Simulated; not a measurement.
# H7Ba4, a composed functional: a self-consistent calculation at fixed positions

Program: an electronic-structure code (development build), plane waves with its own PAW datasets. The cell is a crystal's, with a point defect. It was generated, and needn't be a real material.

## Input

Lengths are in Å, energies in eV and positions fractional. Keys for the starting density, mixing and convergence are left out.

```yaml
crystal:
  lattice:
    - [6.590575, 0.019463, 0.003727]
    - [0.011944, 4.107674, 0.018867]
    - [0.004312, 0.035571, 7.669676]
  atoms:
    - { symbol: H, position: [0.073605, 0.33569, 0.210487] }
    - { symbol: H, position: [0.512965, 0.234005, 0.270206] }
    - { symbol: H, position: [0.948311, 0.751347, 0.814801] }
    - { symbol: Ba, position: [0.256519, 0.309759, 0.884145] }
    - { symbol: Ba, position: [0.214721, 0.804888, 0.396582] }
    - { symbol: Ba, position: [0.759101, 0.276167, 0.629546] }
    - { symbol: Ba, position: [0.728296, 0.788125, 0.166367] }
    - { symbol: H, position: [0.636275, 0.294329, 0.939034] }
    - { symbol: H, position: [0.81702, 0.761768, 0.460965] }
    - { symbol: H, position: [0.131047, 0.280303, 0.605954] }
    - { symbol: H, position: [0.375309, 0.781061, 0.097188] }
kpoints:
  mp_grid: { grid: [3, 5, 3], shift: [0.0, 0.5, 0.0] }
magnetization:
  spin_polarized: false
scf:
  occupations: { method: fermi_dirac }
  lower_state_search: "off"
hamiltonian:
  pseudopotentials: { kind: paw }
  xc: { exchange: r2scan, correlation: pbesol }
basis:
  ecutwfc: 500
```

## Result

- Free energy: -24017.2315 eV per cell, -2183.3847 eV per atom (its zero depends on the PAW datasets)
- Energy extrapolated to zero smearing: -24017.1824 eV per cell
- Valence electrons: 47
- k-points at the start of the run: 23
- Spin: not polarised

Electrons near each atom are the smooth valence density's integral over a sphere (radii in Å: H 0.66, Ba 1.40). The spheres may overlap, only waves up to 11 Å⁻¹ are summed, and the values aren't ionic charges.

| Atom | Electrons |
|---|---|
| H 1 | 0.64 |
| H 2 | 0.63 |
| H 3 | 0.62 |
| Ba 4 | 7.39 |
| Ba 5 | 7.38 |
| Ba 6 | 7.41 |
| Ba 7 | 7.40 |
| H 8 | 0.66 |
| H 9 | 0.71 |
| H 10 | 0.70 |
| H 11 | 0.67 |

Long-wave Fourier components of the smooth valence density, as its integral over the cell times exp(-iG·r), in electrons:

| h k l | d, Å | Re | Im |
|---|---|---|---|
| 0 0 1 | 7.669 | -1.36 | -1.51 |
| 1 0 0 | 6.590 | 1.30 | 0.32 |
| 1 0 1 | 5.001 | -2.89 | 0.29 |
| 1 0 -1 | 4.996 | -4.11 | -2.69 |
| 0 1 0 | 4.107 | -0.35 | -0.74 |
| 0 0 2 | 3.835 | -1.12 | 0.12 |
| 0 1 1 | 3.635 | 10.1 | -4.78 |
| 0 1 -1 | 3.607 | -13.2 | 2.20 |
| 1 1 0 | 3.495 | -1.14 | 1.58 |
| 1 -1 0 | 3.477 | 0.37 | -0.45 |
| 1 0 2 | 3.316 | 12.7 | -2.11 |
| 1 0 -2 | 3.313 | -12.9 | -3.53 |
| 2 0 0 | 3.295 | -14.2 | -2.59 |
| 1 1 1 | 3.191 | -8.69 | 3.74 |

This state isn't known to be the ground state.
